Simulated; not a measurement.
# Bi4La2Au2, PBEsol with spin-orbit coupling: a self-consistent calculation at fixed positions

Program: an electronic-structure code (development build), plane waves with its own PAW datasets. The cell is a known structure type with other elements put in, at an estimated volume, with no exact symmetry. It was generated, and needn't be a real material.

## Input

Lengths are in Å, energies in eV and positions fractional. Keys for the starting density, mixing and convergence are left out.

```yaml
crystal:
  lattice:
    - [4.65809394, -0.0189646, -0.02140938]
    - [-0.0189646, 4.61377456, 0.05714291]
    - [-0.04601284, 0.12281542, 9.65485889]
  atoms:
    - { symbol: Bi, position: [0.259826, 0.249811, 0.831621] }
    - { symbol: Bi, position: [0.769027, 0.761842, 0.176867] }
    - { symbol: La, position: [0.752206, 0.756406, 0.763041] }
    - { symbol: La, position: [0.240936, 0.255992, 0.232471] }
    - { symbol: Bi, position: [0.743277, 0.249679, 0.481443] }
    - { symbol: Bi, position: [0.25242, 0.750365, 0.502678] }
    - { symbol: Au, position: [0.728378, 0.24993, 0.015029] }
    - { symbol: Au, position: [0.223259, 0.773386, 0.994331] }
kpoints:
  mp_grid: { grid: [4, 4, 2], shift: [0.5, 0.5, 0.0] }
magnetization:
  noncollinear: true
  spin_orbit: true
scf:
  occupations: { method: methfessel_paxton, width: 0.1182 }
hamiltonian:
  pseudopotentials: { kind: paw_fr }
  xc: pbesol
basis:
  ecutwfc: 420
```

## Result

- Free energy: -87557.1177 eV per cell, -10944.6397 eV per atom (its zero depends on the PAW datasets)
- Energy extrapolated to zero smearing: -87557.1163 eV per cell
- Valence electrons: 120
- k-points at the start of the run: 16
- Spin: spinor wavefunctions, with every site's spin moment under 0.01 μB

Electrons near each atom are the smooth valence density's integral over a sphere (radii in Å: Bi 1.40, La 1.40, Au 1.40). The spheres may overlap, only waves up to 11 Å⁻¹ are summed, and the values aren't ionic charges.

| Atom | Electrons |
|---|---|
| Bi 1 | 13.06 |
| Bi 2 | 13.06 |
| La 3 | 8.22 |
| La 4 | 8.28 |
| Bi 5 | 12.94 |
| Bi 6 | 12.93 |
| Au 7 | 17.98 |
| Au 8 | 17.99 |

Long-wave Fourier components of the smooth valence density, as its integral over the cell times exp(-iG·r), in electrons:

| h k l | d, Å | Re | Im |
|---|---|---|---|
| 0 0 1 | 9.652 | 23.1 | -2.78 |
| 0 0 2 | 4.826 | 26.6 | 0.72 |
| 1 0 0 | 4.658 | 0.98 | -0.01 |
| 0 1 0 | 4.613 | 3.15 | -0.23 |
| 1 0 -1 | 4.210 | -8.05 | 1.04 |
| 0 1 1 | 4.203 | 5.32 | -0.99 |
| 1 0 1 | 4.180 | 10.8 | -2.24 |
| 0 1 -1 | 4.122 | -0.50 | -0.71 |
| 0 1 2 | 3.377 | 13.3 | -0.82 |
| 1 0 -2 | 3.367 | -14.4 | -0.22 |
| 1 0 2 | 3.336 | 12.8 | -2.08 |
| 0 1 -2 | 3.294 | -10.0 | -0.18 |
| 1 -1 0 | 3.291 | -15.4 | -6.25 |
| 1 1 0 | 3.264 | 16.2 | 4.55 |

This state isn't known to be the ground state.
